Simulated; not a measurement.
# Bi2Cd2Al2Se4, r2SCAN: a self-consistent calculation at fixed positions

Program: an electronic-structure code (development build), plane waves with its own PAW datasets. The cell is a known structure type with other elements put in, then strained and with its atoms displaced. It was generated, and needn't be a real material.

## Input

Lengths are in Å, energies in eV and positions fractional. Keys for the starting density, mixing and convergence are left out.

```yaml
crystal:
  lattice:
    - [-0.004284, 4.052221, -0.054908]
    - [6.5052, -2.03309, 0.063673]
    - [0.095017, 0.133334, -9.774934]
  atoms:
    - { symbol: Bi, position: [0.302138, 0.560323, 0.29725] }
    - { symbol: Bi, position: [0.630483, 0.369072, 0.717609] }
    - { symbol: Cd, position: [0.027489, 0.048782, 0.49335] }
    - { symbol: Cd, position: [0.919773, 0.953733, 0.017389] }
    - { symbol: Al, position: [0.340869, 0.700115, 0.934779] }
    - { symbol: Al, position: [0.642671, 0.259487, 0.056508] }
    - { symbol: Se, position: [0.887418, 0.850734, 0.264645] }
    - { symbol: Se, position: [0.071583, 0.186163, 0.725938] }
    - { symbol: Se, position: [0.359553, 0.688141, 0.555293] }
    - { symbol: Se, position: [0.624411, 0.275708, 0.426555] }
kpoints:
  mp_grid: { grid: [5, 3, 2], shift: [0.0, 0.5, 0.5] }
magnetization:
  spin_polarized: false
scf:
  occupations: { method: fermi_dirac }
  lower_state_search: "off"
hamiltonian:
  pseudopotentials: { kind: paw }
  xc: r2scan
basis:
  ecutwfc: 500
```

## Result

- Free energy: -64347.8075 eV per cell, -6434.7807 eV per atom (its zero depends on the PAW datasets)
- Energy extrapolated to zero smearing: -64347.7412 eV per cell
- Valence electrons: 140
- k-points at the start of the run: 15
- Spin: not polarised

Electrons near each atom are the smooth valence density's integral over a sphere (radii in Å: Bi 1.40, Cd 1.40, Al 1.40, Se 1.40). The spheres may overlap, only waves up to 11 Å⁻¹ are summed, and the values aren't ionic charges.

| Atom | Electrons |
|---|---|
| Bi 1 | 12.76 |
| Bi 2 | 13.08 |
| Cd 3 | 18.89 |
| Cd 4 | 18.90 |
| Al 5 | 1.69 |
| Al 6 | 1.66 |
| Se 7 | 15.19 |
| Se 8 | 15.64 |
| Se 9 | 14.99 |
| Se 10 | 15.15 |

Long-wave Fourier components of the smooth valence density, as its integral over the cell times exp(-iG·r), in electrons:

| h k l | d, Å | Re | Im |
|---|---|---|---|
| 0 0 1 | 9.773 | -34.2 | -4.12 |
| 0 1 0 | 6.503 | 19.8 | -7.44 |
| 0 1 1 | 5.425 | 35.0 | 7.82 |
| 0 1 -1 | 5.404 | -15.3 | 15.3 |
| 0 0 2 | 4.886 | 8.23 | 0.26 |
| 0 1 2 | 3.914 | 33.2 | 2.53 |
| 0 1 -2 | 3.899 | 18.8 | 9.02 |
| 1 -1 0 | 3.870 | 36.4 | 11.7 |
| 1 0 0 | 3.865 | 21.8 | 4.59 |
| 1 -1 1 | 3.629 | 7.65 | -5.58 |
| 1 0 1 | 3.628 | 18.2 | 9.71 |
| 1 -1 -1 | 3.568 | 8.97 | 2.14 |
| 1 0 -1 | 3.561 | 5.92 | 14.5 |
| 0 0 3 | 3.257 | 11.8 | -8.44 |

This state isn't known to be the ground state.
